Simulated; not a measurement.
# B2Lu, a composed functional: a self-consistent calculation at fixed positions

Program: an electronic-structure code (development build), plane waves with its own PAW datasets. The cell is a known structure type with other elements put in, at an estimated volume, with no exact symmetry. It was generated, and needn't be a real material.

## Input

Lengths are in Å, energies in eV and positions fractional. Keys for the starting density, mixing and convergence are left out.

```yaml
crystal:
  lattice:
    - [3.21099698, -0.0008741, 0.01717935]
    - [-1.60625571, 2.77947133, -0.03820575]
    - [0.01962484, -0.03906586, 3.63892931]
  atoms:
    - { symbol: B, position: [0.307513, 0.674286, 0.543596] }
    - { symbol: B, position: [0.679878, 0.326438, 0.499702] }
    - { symbol: Lu, position: [0.010061, 0.981976, 0.963703] }
kpoints:
  mp_grid: { grid: [6, 6, 5], shift: [0.0, 0.5, 0.0] }
magnetization:
  spin_polarized: false
scf:
  occupations: { method: fermi_dirac }
  lower_state_search: "off"
hamiltonian:
  pseudopotentials: { kind: paw }
  xc:
    exchange: { pbe: { weight: 1.0, kappa: 0.784, mu: 0.2108 } }
    correlation: lda
basis:
  ecutwfc: 420
```

## Result

- Free energy: -15122.8144 eV per cell, -5040.9381 eV per atom (its zero depends on the PAW datasets)
- Energy extrapolated to zero smearing: -15122.7995 eV per cell
- Valence electrons: 31
- k-points at the start of the run: 90
- Spin: not polarised

Electrons near each atom are the smooth valence density's integral over a sphere (radii in Å: B 1.15, Lu 1.40). The spheres may overlap, only waves up to 11 Å⁻¹ are summed, and the values aren't ionic charges.

| Atom | Electrons |
|---|---|
| B 1 | 3.24 |
| B 2 | 3.18 |
| Lu 3 | 23.37 |

Long-wave Fourier components of the smooth valence density, as the integral over the cell of the density times exp(-iG·r), in electrons:

| h k l | d, Å | Re | Im |
|---|---|---|---|
| 0 0 1 | 3.638 | 15.0 | 4.88 |
| 1 -1 0 | 2.781 | 14.5 | -2.97 |
| 1 0 0 | 2.780 | 15.4 | -1.09 |
| 0 1 0 | 2.779 | 15.1 | 1.87 |
| 0 1 -1 | 2.231 | 14.8 | -1.45 |
| 1 -1 1 | 2.231 | 14.8 | 0.62 |
| 1 0 -1 | 2.210 | 13.6 | -3.86 |
| 1 0 1 | 2.207 | 14.4 | 2.17 |
| 1 -1 -1 | 2.188 | 13.7 | -5.13 |
| 0 1 1 | 2.186 | 13.4 | 4.47 |
| 0 0 2 | 1.819 | 10.6 | 4.74 |
| 2 -1 0 | 1.605 | 9.44 | -2.23 |
| 1 -2 0 | 1.605 | 9.33 | -2.69 |
| 1 1 0 | 1.604 | 9.66 | 0.48 |

This state isn't known to be the ground state.
